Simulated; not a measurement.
# Co3Br6, PBE: a self-consistent calculation at fixed positions

Program: an electronic-structure code (development build), plane waves with its own PAW datasets. The cell is a slab in vacuum. It was generated, and needn't be a real material.

## Input

Lengths are in Å, energies in eV and positions fractional. Keys for the starting density, mixing and convergence are left out.

```yaml
crystal:
  lattice:
    - [3.600946, 0.0, 0.0]
    - [-0.0407, -6.116273, 0.0]
    - [0.0, 0.0, 18.012275]
  atoms:
    - { symbol: Co, position: [0.099936, 0.996733, 0.027148] }
    - { symbol: Co, position: [0.626794, 0.016497, 0.210196] }
    - { symbol: Co, position: [0.163941, 0.019789, 0.389421] }
    - { symbol: Br, position: [0.603064, 0.754957, 0.089255] }
    - { symbol: Br, position: [0.138452, 0.761977, 0.267845] }
    - { symbol: Br, position: [0.700922, 0.782112, 0.449363] }
    - { symbol: Br, position: [0.111186, 0.263292, 0.153954] }
    - { symbol: Br, position: [0.662357, 0.266427, 0.330854] }
    - { symbol: Br, position: [0.204454, 0.274437, 0.503983] }
kpoints:
  mp_grid: { grid: [5, 3, 1], shift: [0.0, 0.0, 0.0] }
magnetization:
  spin_polarized: false
scf:
  occupations: { method: fermi_dirac }
  lower_state_search: "off"
hamiltonian:
  pseudopotentials: { kind: paw }
  xc: pbe
basis:
  ecutwfc: 420
```

## Result

- Free energy: -32075.4717 eV per cell, -3563.9413 eV per atom (its zero depends on the PAW datasets)
- Energy extrapolated to zero smearing: -32075.1693 eV per cell
- Valence electrons: 93
- k-points at the start of the run: 8
- Spin: not polarised

Electrons near each atom are the smooth valence density's integral over a sphere (radii in Å: Co 1.39, Br 1.40). The spheres may overlap, only waves up to 11 Å⁻¹ are summed, and the values aren't ionic charges.

| Atom | Electrons |
|---|---|
| Co 1 | 15.96 |
| Co 2 | 16.23 |
| Co 3 | 16.24 |
| Br 4 | 6.02 |
| Br 5 | 6.02 |
| Br 6 | 5.96 |
| Br 7 | 6.02 |
| Br 8 | 6.02 |
| Br 9 | 5.90 |

Long-wave Fourier components of the smooth valence density, as the integral over the cell of the density times exp(-iG·r), in electrons:

| h k l | d, Å | Re | Im |
|---|---|---|---|
| 0 0 1 | 18.012 | -0.03 | -53.9 |
| 0 0 2 | 9.006 | 6.44 | 1.22 |
| 0 1 0 | 6.116 | 46.3 | -3.24 |
| 0 0 3 | 6.004 | 3.03 | -15.3 |
| 0 1 1 | 5.792 | 5.31 | -21.9 |
| 0 1 -1 | 5.792 | 8.92 | 32.7 |
| 0 1 2 | 5.060 | 4.79 | 4.87 |
| 0 1 -2 | 5.060 | 2.92 | -0.82 |
| 0 0 4 | 4.503 | 7.34 | 5.35 |
| 0 1 3 | 4.285 | 12.9 | -6.19 |
| 0 1 -3 | 4.285 | 6.91 | 12.8 |
| 0 1 4 | 3.626 | 7.31 | 12.0 |
| 0 1 -4 | 3.626 | 3.69 | -4.18 |
| 0 0 5 | 3.603 | 23.8 | -11.2 |

This state isn't known to be the ground state. Spin polarisation was switched off, and a magnetic state may lie much lower.
